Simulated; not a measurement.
# Ba3Yb4O9, PBE: a self-consistent calculation at fixed positions

Program: an electronic-structure code (development build), plane waves with its own PAW datasets. The cell is a slab in vacuum. It was generated, and needn't be a real material.

## Input

Lengths are in Å, energies in eV and positions fractional. Keys for the starting density, mixing and convergence are left out.

```yaml
crystal:
  lattice:
    - [8.744442, 0.0, 0.0]
    - [-1.968976, -10.300609, 0.0]
    - [0.0, 0.0, 12.6977]
  atoms:
    - { symbol: Ba, position: [0.961478, 0.087392, 0.050988] }
    - { symbol: Ba, position: [0.448637, 0.172616, 0.140699] }
    - { symbol: Ba, position: [0.643304, 0.882286, 0.189743] }
    - { symbol: Yb, position: [0.292707, 0.810386, 0.094611] }
    - { symbol: Yb, position: [0.523555, 0.519553, 0.182515] }
    - { symbol: Yb, position: [0.193223, 0.474732, 0.089728] }
    - { symbol: Yb, position: [0.932756, 0.775035, 0.044629] }
    - { symbol: O, position: [0.694595, 0.115013, 0.126365] }
    - { symbol: O, position: [0.713544, 0.675631, 0.11615] }
    - { symbol: O, position: [0.673255, 0.344947, 0.202775] }
    - { symbol: O, position: [0.298367, 0.403078, 0.214786] }
    - { symbol: O, position: [0.349791, 0.63431, 0.167628] }
    - { symbol: O, position: [0.415328, 0.458695, 0.0305] }
    - { symbol: O, position: [0.030808, 0.291452, 0.172896] }
    - { symbol: O, position: [0.092952, 0.631494, 0.130519] }
    - { symbol: O, position: [0.042415, 0.925815, 0.137922] }
kpoints:
  mp_grid: { grid: [2, 2, 1], shift: [0.0, 0.5, 0.0] }
magnetization:
  spin_polarized: false
scf:
  occupations: { method: fermi_dirac }
  lower_state_search: "off"
hamiltonian:
  pseudopotentials: { kind: paw }
  xc: pbe
basis:
  ecutwfc: 420
```

## Result

- Free energy: -78136.1510 eV per cell, -4883.5094 eV per atom (its zero depends on the PAW datasets)
- Energy extrapolated to zero smearing: -78135.7170 eV per cell
- Valence electrons: 180
- k-points at the start of the run: 2
- Spin: not polarised

Electrons near each atom are the smooth valence density's integral over a sphere (radii in Å: Ba 1.40, Yb 1.40, O 0.95). The spheres may overlap, only waves up to 11 Å⁻¹ are summed, and the values aren't ionic charges.

| Atom | Electrons |
|---|---|
| Ba 1 | 7.52 |
| Ba 2 | 7.43 |
| Ba 3 | 7.44 |
| Yb 4 | 22.11 |
| Yb 5 | 22.24 |
| Yb 6 | 22.47 |
| Yb 7 | 22.27 |
| O 8 | 5.54 |
| O 9 | 5.59 |
| O 10 | 5.37 |
| O 11 | 5.55 |
| O 12 | 5.65 |
| O 13 | 5.56 |
| O 14 | 5.34 |
| O 15 | 5.57 |
| O 16 | 5.65 |

Long-wave Fourier components of the smooth valence density, as its integral over the cell times exp(-iG·r), in electrons:

| h k l | d, Å | Re | Im |
|---|---|---|---|
| 0 0 1 | 12.698 | 120 | -113 |
| 0 1 0 | 10.301 | -32.0 | 33.5 |
| 1 0 0 | 8.589 | -4.71 | -27.0 |
| 0 1 1 | 8.000 | -1.92 | 58.5 |
| 0 1 -1 | 8.000 | -27.3 | 4.76 |
| 1 -1 0 | 7.306 | 17.7 | 13.5 |
| 1 0 1 | 7.114 | -3.09 | -4.40 |
| 1 0 -1 | 7.114 | 26.6 | -41.0 |
| 0 0 2 | 6.349 | 8.56 | -125 |
| 1 -1 1 | 6.332 | 21.2 | -5.20 |
| 1 -1 -1 | 6.332 | -5.39 | 15.6 |
| 1 1 0 | 6.061 | 30.1 | 37.4 |
| 1 1 1 | 5.470 | 31.8 | 9.79 |
| 1 1 -1 | 5.470 | 2.00 | 53.7 |

This state isn't known to be the ground state.
